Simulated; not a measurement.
# P4Sc4, a composed functional: a self-consistent calculation at fixed positions

Program: an electronic-structure code (development build), plane waves with its own PAW datasets. The cell is strained, with displaced atoms. It was generated, and needn't be a real material.

## Input

Lengths are in Å, energies in eV and positions fractional. Keys for the starting density, mixing and convergence are left out.

```yaml
crystal:
  lattice:
    - [-5.357909, -0.044868, -0.012025]
    - [0.012025, -0.030066, 5.39481]
    - [-2.628074, 5.191251, 2.661327]
  atoms:
    - { symbol: P, position: [0.230429, 0.244419, 0.48262] }
    - { symbol: P, position: [0.735101, 0.70768, 0.540913] }
    - { symbol: P, position: [0.997767, 0.50822, 0.993569] }
    - { symbol: P, position: [0.519608, 0.010578, 0.012008] }
    - { symbol: Sc, position: [0.011399, 0.976688, 0.951002] }
    - { symbol: Sc, position: [0.49443, 0.534211, 0.945396] }
    - { symbol: Sc, position: [0.29895, 0.753505, 0.53293] }
    - { symbol: Sc, position: [0.68661, 0.180999, 0.537034] }
kpoints:
  mp_grid: { grid: [4, 4, 4], shift: [0.0, 0.5, 0.5] }
magnetization:
  spin_polarized: false
scf:
  occupations: { method: fermi_dirac }
  lower_state_search: "off"
hamiltonian:
  pseudopotentials: { kind: paw }
  xc: { exchange: r2scan, correlation: pbe }
basis:
  ecutwfc: 500
```

## Result

- Free energy: -11609.8419 eV per cell, -1451.2302 eV per atom (its zero depends on the PAW datasets)
- Energy extrapolated to zero smearing: -11609.8362 eV per cell
- Valence electrons: 64
- k-points at the start of the run: 32
- Spin: not polarised

Electrons near each atom are the smooth valence density's integral over a sphere (radii in Å: P 1.39, Sc 1.40). The spheres may overlap, only waves up to 11 Å⁻¹ are summed, and the values aren't ionic charges.

| Atom | Electrons |
|---|---|
| P 1 | 4.74 |
| P 2 | 5.02 |
| P 3 | 4.80 |
| P 4 | 4.73 |
| Sc 5 | 9.63 |
| Sc 6 | 9.88 |
| Sc 7 | 9.72 |
| Sc 8 | 9.55 |

Long-wave Fourier components of the smooth valence density, as the integral over the cell of the density times exp(-iG·r), in electrons:

| h k l | d, Å | Re | Im |
|---|---|---|---|
| 0 0 1 | 5.228 | -0.31 | 10.0 |
| 0 1 0 | 4.816 | 3.05 | 3.74 |
| 1 0 0 | 4.801 | -5.84 | -0.72 |
| 0 1 1 | 4.772 | -4.99 | 2.20 |
| 1 0 1 | 4.735 | 4.62 | -1.26 |
| 1 -1 0 | 3.810 | -0.08 | 2.41 |
| 1 1 1 | 3.792 | 1.74 | 5.50 |
| 1 1 0 | 3.099 | 15.4 | 1.42 |
| 1 -1 -1 | 3.085 | 16.7 | -3.35 |
| 1 -1 1 | 3.073 | 15.8 | -0.06 |
| 1 1 2 | 3.041 | 13.5 | 5.36 |
| 1 0 -1 | 2.944 | 4.83 | 0.93 |
| 0 1 -1 | 2.943 | -0.85 | 1.51 |
| 0 1 2 | 2.912 | 2.27 | 0.49 |

This state isn't known to be the ground state.
